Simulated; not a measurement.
# LaRbO2, LDA with spin-orbit coupling: a self-consistent calculation at fixed positions

Program: an electronic-structure code (development build), plane waves with its own PAW datasets. The cell is strained, with displaced atoms. It was generated, and needn't be a real material.

## Input

Lengths are in Å, energies in eV and positions fractional. Keys for the starting density, mixing and convergence are left out.

```yaml
crystal:
  lattice:
    - [3.61806, -0.002093, 0.076377]
    - [-1.810843, 3.275585, 0.027406]
    - [0.134938, -2.050404, 6.732568]
  atoms:
    - { symbol: La, position: [0.522638, 0.018257, 0.480368] }
    - { symbol: Rb, position: [0.991268, 0.060712, 0.033404] }
    - { symbol: O, position: [0.309477, 0.520766, 0.664214] }
    - { symbol: O, position: [0.816773, 0.570056, 0.339858] }
kpoints:
  mp_grid: { grid: [6, 6, 3], shift: [0.5, 0.0, 0.0] }
magnetization:
  noncollinear: true
  spin_orbit: true
scf:
  occupations: { method: fermi_dirac }
hamiltonian:
  pseudopotentials: { kind: paw_fr }
  xc: lda
basis:
  ecutwfc: 420
```

## Result

- Free energy: -10368.0696 eV per cell, -2592.0174 eV per atom (its zero depends on the PAW datasets)
- Energy extrapolated to zero smearing: -10368.0696 eV per cell
- Valence electrons: 32
- k-points at the start of the run: 54
- Spin: spinor wavefunctions, with every site's spin moment under 0.01 μB

Electrons near each atom are the smooth valence density's integral over a sphere (radii in Å: La 1.40, Rb 1.40, O 0.95). The spheres may overlap, only waves up to 11 Å⁻¹ are summed, and the values aren't ionic charges.

| Atom | Electrons |
|---|---|
| La 1 | 8.41 |
| Rb 2 | 7.47 |
| O 3 | 5.57 |
| O 4 | 5.67 |

Long-wave Fourier components of the smooth valence density, as the integral over the cell of the density times exp(-iG·r), in electrons:

| h k l | d, Å | Re | Im |
|---|---|---|---|
| 0 0 1 | 6.768 | -7.58 | -2.47 |
| 0 0 2 | 3.384 | 4.58 | -0.58 |
| 0 1 -1 | 3.211 | 3.63 | -0.70 |
| 0 1 0 | 3.151 | -0.48 | 0.49 |
| 1 0 0 | 3.151 | 0.28 | 0.80 |
| 1 -1 0 | 3.122 | 0.85 | 1.82 |
| 1 -1 1 | 3.039 | -0.08 | 2.40 |
| 1 0 -1 | 2.973 | 0.58 | 2.95 |
| 1 0 1 | 2.752 | 13.8 | -3.51 |
| 0 1 -2 | 2.702 | 11.6 | -2.35 |
| 1 -1 -1 | 2.668 | 12.6 | 0.96 |
| 0 1 1 | 2.599 | 4.68 | -3.44 |
| 1 -1 2 | 2.518 | 6.76 | -1.46 |
| 1 0 -2 | 2.431 | 6.37 | -0.06 |

This state isn't known to be the ground state.
